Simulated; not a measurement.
# CeAuCl, PBE: a self-consistent calculation at fixed positions

Program: an electronic-structure code (development build), plane waves with its own PAW datasets. The cell is a known structure type with other elements put in, then strained and with its atoms displaced. It was generated, and needn't be a real material.

## Input

Lengths are in Å, energies in eV and positions fractional. Keys for the starting density, mixing and convergence are left out.

```yaml
crystal:
  lattice:
    - [0.097972, 3.424819, 3.432236]
    - [3.428782, 0.016526, 3.513681]
    - [3.433189, 3.51067, 0.01212]
  atoms:
    - { symbol: Ce, position: [0.980133, 0.985159, 0.999331] }
    - { symbol: Au, position: [0.245514, 0.228331, 0.267298] }
    - { symbol: Cl, position: [0.499741, 0.526064, 0.496879] }
kpoints:
  mp_grid: { grid: [5, 5, 5], shift: [0.0, 0.0, 0.5] }
magnetization:
  spin_polarized: false
scf:
  occupations: { method: fermi_dirac }
  lower_state_search: "off"
hamiltonian:
  pseudopotentials: { kind: paw }
  xc: pbe
basis:
  ecutwfc: 420
```

## Result

- Free energy: -20806.2923 eV per cell, -6935.4308 eV per atom (its zero depends on the PAW datasets)
- Energy extrapolated to zero smearing: -20806.1030 eV per cell
- Valence electrons: 38
- k-points at the start of the run: 63
- Spin: not polarised

Electrons near each atom are the smooth valence density's integral over a sphere (radii in Å: Ce 1.40, Au 1.40, Cl 1.28). The spheres may overlap, only waves up to 11 Å⁻¹ are summed, and the values aren't ionic charges.

| Atom | Electrons |
|---|---|
| Ce 1 | 9.33 |
| Au 2 | 17.96 |
| Cl 3 | 6.17 |

Long-wave Fourier components of the smooth valence density, as its integral over the cell times exp(-iG·r), in electrons:

| h k l | d, Å | Re | Im |
|---|---|---|---|
| 1 1 1 | 4.016 | 1.06 | 16.6 |
| 0 0 1 | 3.996 | 0.39 | -14.4 |
| 0 1 0 | 3.988 | 3.91 | -12.8 |
| 1 0 0 | 3.865 | 2.15 | -13.3 |
| 1 1 0 | 3.465 | -3.32 | -1.53 |
| 1 0 1 | 3.458 | -3.30 | 1.89 |
| 0 1 1 | 3.380 | -3.41 | -0.40 |
| 0 1 -1 | 2.473 | 14.9 | 2.13 |
| 1 1 2 | 2.454 | 14.9 | -0.11 |
| 1 2 1 | 2.454 | 14.6 | 2.02 |
| 2 1 1 | 2.423 | 14.5 | 1.44 |
| 1 0 -1 | 2.387 | 14.2 | 1.53 |
| 1 -1 0 | 2.381 | 14.2 | -0.52 |
| 1 2 0 | 2.107 | -1.92 | 8.39 |

This state isn't known to be the ground state.
